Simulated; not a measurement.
# Hf2Ge4, r2SCAN: a self-consistent calculation at fixed positions

Program: an electronic-structure code (development build), plane waves with its own PAW datasets. The cell is strained, with displaced atoms. It was generated, and needn't be a real material.

## Input

Lengths are in Å, energies in eV and positions fractional. Keys for the starting density, mixing and convergence are left out.

```yaml
crystal:
  lattice:
    - [3.74188, 0.049445, -0.015084]
    - [1.773719, -7.777998, -0.043177]
    - [0.014943, -0.017954, -3.658313]
  atoms:
    - { symbol: Hf, position: [0.085202, 0.769039, 0.749528] }
    - { symbol: Hf, position: [0.91929, 0.273998, 0.246102] }
    - { symbol: Ge, position: [0.788452, 0.483979, 0.673847] }
    - { symbol: Ge, position: [0.301587, 0.462809, 0.295502] }
    - { symbol: Ge, position: [0.420588, 0.103588, 0.610421] }
    - { symbol: Ge, position: [0.636862, 0.865065, 0.198717] }
kpoints:
  mp_grid: { grid: [5, 3, 5], shift: [0.0, 0.0, 0.0] }
magnetization:
  spin_polarized: false
scf:
  occupations: { method: fermi_dirac }
  lower_state_search: "off"
hamiltonian:
  pseudopotentials: { kind: paw }
  xc: r2scan
basis:
  ecutwfc: 500
```

## Result

- Free energy: -48675.2402 eV per cell, -8112.5400 eV per atom (its zero depends on the PAW datasets)
- Energy extrapolated to zero smearing: -48675.2042 eV per cell
- Valence electrons: 108
- k-points at the start of the run: 38
- Spin: not polarised

Electrons near each atom are the smooth valence density's integral over a sphere (radii in Å: Hf 1.40, Ge 1.40). The spheres may overlap, only waves up to 11 Å⁻¹ are summed, and the values aren't ionic charges.

| Atom | Electrons |
|---|---|
| Hf 1 | 24.08 |
| Hf 2 | 24.63 |
| Ge 3 | 13.71 |
| Ge 4 | 13.74 |
| Ge 5 | 13.16 |
| Ge 6 | 13.36 |

Long-wave Fourier components of the smooth valence density, as the integral over the cell of the density times exp(-iG·r), in electrons:

| h k l | d, Å | Re | Im |
|---|---|---|---|
| 0 1 0 | 7.801 | -7.48 | -2.38 |
| 0 2 0 | 3.900 | -16.6 | 18.3 |
| 1 0 0 | 3.659 | 16.7 | 2.88 |
| 0 0 1 | 3.658 | -12.4 | -4.23 |
| 1 1 0 | 3.617 | -3.26 | -1.08 |
| 0 1 1 | 3.324 | -23.5 | 12.3 |
| 0 1 -1 | 3.300 | 30.0 | 3.64 |
| 1 -1 0 | 3.075 | -18.7 | -2.31 |
| 1 2 0 | 3.000 | -41.0 | 8.55 |
| 0 2 1 | 2.681 | 8.68 | 10.2 |
| 0 2 -1 | 2.655 | -26.2 | 5.24 |
| 0 3 0 | 2.600 | -24.4 | -12.3 |
| 1 0 1 | 2.595 | 13.0 | 8.85 |
| 1 1 1 | 2.585 | -7.11 | 5.18 |

This state isn't known to be the ground state.
